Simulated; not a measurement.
# Pt6Yb2, PBE: a self-consistent calculation at fixed positions

Program: an electronic-structure code (development build), plane waves with its own PAW datasets. The cell is strained, with displaced atoms. It was generated, and needn't be a real material.

## Input

Lengths are in Å, energies in eV and positions fractional. Keys for the starting density, mixing and convergence are left out.

```yaml
crystal:
  lattice:
    - [8.139659, -0.168447, -0.220068]
    - [-0.084224, 4.064288, 0.007083]
    - [-0.110034, 0.007083, 4.045148]
  atoms:
    - { symbol: Pt, position: [0.989677, 0.468762, 0.522082] }
    - { symbol: Pt, position: [0.492977, 0.45262, 0.516533] }
    - { symbol: Pt, position: [0.256111, 0.060373, 0.494719] }
    - { symbol: Pt, position: [0.757467, 0.039244, 0.540491] }
    - { symbol: Pt, position: [0.236946, 0.456077, 0.022444] }
    - { symbol: Pt, position: [0.734091, 0.517467, 1.0] }
    - { symbol: Yb, position: [0.024983, 0.008153, 0.981154] }
    - { symbol: Yb, position: [0.49465, 0.018318, 0.982109] }
kpoints:
  mp_grid: { grid: [3, 5, 5], shift: [0.5, 0.5, 0.0] }
magnetization:
  spin_polarized: false
scf:
  occupations: { method: fermi_dirac }
  lower_state_search: "off"
hamiltonian:
  pseudopotentials: { kind: paw }
  xc: pbe
basis:
  ecutwfc: 420
```

## Result

- Free energy: -102731.3756 eV per cell, -12841.4219 eV per atom (its zero depends on the PAW datasets)
- Energy extrapolated to zero smearing: -102731.1012 eV per cell
- Valence electrons: 156
- k-points at the start of the run: 38
- Spin: not polarised

Electrons near each atom are the smooth valence density's integral over a sphere (radii in Å: Pt 1.40, Yb 1.40). The spheres may overlap, only waves up to 11 Å⁻¹ are summed, and the values aren't ionic charges.

| Atom | Electrons |
|---|---|
| Pt 1 | 17.11 |
| Pt 2 | 17.20 |
| Pt 3 | 17.31 |
| Pt 4 | 17.07 |
| Pt 5 | 17.25 |
| Pt 6 | 17.01 |
| Yb 7 | 22.53 |
| Yb 8 | 22.44 |

Long-wave Fourier components of the smooth valence density, as the integral over the cell of the density times exp(-iG·r), in electrons:

| h k l | d, Å | Re | Im |
|---|---|---|---|
| 1 0 0 | 8.126 | -0.43 | -3.95 |
| 2 0 0 | 4.063 | 10.6 | -4.30 |
| 0 1 0 | 4.062 | 11.1 | -20.3 |
| 0 0 1 | 4.041 | 11.4 | 8.75 |
| 1 0 -1 | 3.699 | 4.60 | -3.75 |
| 1 -1 0 | 3.695 | 6.68 | -5.68 |
| 1 1 0 | 3.575 | -6.60 | -1.54 |
| 1 0 1 | 3.542 | -5.41 | -2.60 |
| 2 0 -1 | 2.946 | 10.7 | -17.3 |
| 2 -1 0 | 2.934 | 10.6 | -1.02 |
| 0 1 1 | 2.867 | 12.9 | 11.9 |
| 0 1 -1 | 2.862 | 10.9 | 2.14 |
| 2 1 0 | 2.815 | 11.9 | -0.37 |
| 2 0 1 | 2.791 | 10.1 | -6.15 |

This state isn't known to be the ground state.
